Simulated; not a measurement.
# O3VCr, r2SCAN: a self-consistent calculation at fixed positions

Program: an electronic-structure code (development build), plane waves with its own PAW datasets. The cell is a known structure type with other elements put in, at an estimated volume, with no exact symmetry. It was generated, and needn't be a real material.

## Input

Lengths are in Å, energies in eV and positions fractional. Keys for the starting density, mixing and convergence are left out.

```yaml
crystal:
  lattice:
    - [5.0133853, 0.0, 0.0]
    - [2.39747016, 4.90034501, 0.0]
    - [-2.42990596, 1.15795796, 4.17049277]
  atoms:
    - { symbol: O, position: [0.3546, 0.2248, 0.9717] }
    - { symbol: V, position: [0.2087, 0.9368, 0.852] }
    - { symbol: O, position: [0.0112, 0.7636, 0.5628] }
    - { symbol: O, position: [0.2734, 0.7679, 0.2073] }
    - { symbol: Cr, position: [0.2214, 0.429, 0.3612] }
kpoints:
  mp_grid: { grid: [5, 4, 4], shift: [0.5, 0.5, 0.5] }
magnetization:
  spin_polarized: true
scf:
  occupations: { method: fermi_dirac }
hamiltonian:
  pseudopotentials: { kind: paw }
  xc: r2scan
basis:
  ecutwfc: 500
```

## Result

- Free energy: -8002.8034 eV per cell, -1600.5607 eV per atom (its zero depends on the PAW datasets)
- Energy extrapolated to zero smearing: -8002.8023 eV per cell
- Valence electrons: 45
- k-points at the start of the run: 40
- Spin: collinear
- Total spin moment of the cell: about 3.0 μB

Electrons near each atom are the smooth valence density's integral over a sphere (radii in Å: O 0.95, V 1.40, Cr 1.40). The spheres may overlap, only waves up to 11 Å⁻¹ are summed, and the values aren't ionic charges. The spin moments are the program's own, from other spheres that don't overlap.

| Atom | Electrons | Spin moment, μB |
|---|---|---|
| O 1 | 5.49 | 0.01 |
| V 2 | 12.65 | -0.65 |
| O 3 | 5.58 | 0.04 |
| O 4 | 5.58 | 0.02 |
| Cr 5 | 12.58 | 3.29 |

Long-wave Fourier components of the smooth valence density, as its integral over the cell times exp(-iG·r), in electrons:

| h k l | d, Å | Re | Im |
|---|---|---|---|
| 0 1 0 | 4.722 | 1.13 | 4.63 |
| 0 0 1 | 4.170 | 0.69 | -2.63 |
| 1 0 -1 | 4.130 | -3.22 | -6.75 |
| 1 1 0 | 4.130 | 0.88 | 7.60 |
| 1 0 0 | 3.784 | 5.49 | -28.7 |
| 1 1 -1 | 3.662 | -5.19 | -16.2 |
| 0 1 1 | 3.647 | 9.14 | 10.2 |
| 0 1 -1 | 2.779 | 12.1 | -14.3 |
| 1 -1 -1 | 2.749 | -15.4 | -11.1 |
| 1 2 0 | 2.700 | 13.1 | 0.94 |
| 1 1 1 | 2.518 | 9.66 | -6.52 |
| 2 1 -1 | 2.505 | -8.11 | -4.69 |
| 1 0 -2 | 2.482 | -13.3 | 3.64 |
| 1 -1 0 | 2.420 | 0.01 | -5.43 |

This state isn't known to be the ground state.
